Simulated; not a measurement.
# KF6P, PBE0: a self-consistent calculation at fixed positions

Program: an electronic-structure code (development build), plane waves with its own PAW datasets. The cell is a known structure type with other elements put in, then strained and with its atoms displaced. It was generated, and needn't be a real material.

## Input

Lengths are in Å, energies in eV and positions fractional. Keys for the starting density, mixing and convergence are left out.

```yaml
crystal:
  lattice:
    - [-0.090819, 3.936446, 3.986326]
    - [3.917837, -0.014266, 3.909772]
    - [3.975826, 3.917882, -0.072255]
  atoms:
    - { symbol: K, position: [0.500182, 0.493238, 0.487682] }
    - { symbol: F, position: [0.807093, 0.183182, 0.197959] }
    - { symbol: F, position: [0.187249, 0.814777, 0.188092] }
    - { symbol: F, position: [0.189444, 0.81479, 0.782738] }
    - { symbol: F, position: [0.775037, 0.225792, 0.853048] }
    - { symbol: F, position: [0.211399, 0.217935, 0.789834] }
    - { symbol: F, position: [0.785025, 0.789869, 0.17871] }
    - { symbol: P, position: [0.001944, 0.001251, 0.00617] }
kpoints:
  mp_grid: { grid: [2, 2, 2], shift: [0, 0, 0] }
magnetization:
  spin_polarized: false
scf:
  occupations: { method: fermi_dirac }
hamiltonian:
  pseudopotentials: { kind: paw }
  xc: pbe0
basis:
  ecutwfc: 420
```

## Result

The hybrid ran on the mesh above. Its free energy and density were then corrected to a 4×4×4 mesh, by adding the change that a PBE run showed between the two meshes.

- Free energy: -7148.6723 eV per cell, -893.5840 eV per atom (its zero depends on the PAW datasets)
- Valence electrons: 56
- k-points at the start of the run: 8
- Spin: not polarised

Electrons near each atom are the smooth valence density's integral over a sphere (radii in Å: K 1.40, F 0.96, P 1.39). The spheres may overlap, only waves up to 11 Å⁻¹ are summed, and the values aren't ionic charges.

| Atom | Electrons |
|---|---|
| K 1 | 7.97 |
| F 2 | 7.01 |
| F 3 | 7.01 |
| F 4 | 6.85 |
| F 5 | 6.97 |
| F 6 | 6.84 |
| F 7 | 6.83 |
| P 8 | 12.37 |

Long-wave Fourier components of the smooth valence density, as its integral over the cell times exp(-iG·r), in electrons:

| h k l | d, Å | Re | Im |
|---|---|---|---|
| 1 0 0 | 4.655 | 6.96 | 0.53 |
| 0 0 1 | 4.626 | 9.95 | -0.74 |
| 0 1 0 | 4.538 | 7.40 | -0.82 |
| 1 1 1 | 4.516 | 7.39 | -1.31 |
| 0 1 1 | 3.990 | 22.7 | -2.12 |
| 1 1 0 | 3.982 | 21.9 | 0.46 |
| 1 0 1 | 3.934 | 24.1 | 2.68 |
| 1 0 -1 | 2.873 | -1.38 | 3.43 |
| 1 -1 0 | 2.813 | 0.33 | -2.03 |
| 2 1 1 | 2.800 | -0.97 | 0.59 |
| 0 1 -1 | 2.797 | 0.18 | 0.39 |
| 1 1 2 | 2.790 | 1.93 | 2.89 |
| 1 2 1 | 2.767 | -2.13 | -3.28 |
| 1 -1 -1 | 2.433 | -7.92 | 0.96 |

This state isn't known to be the ground state.
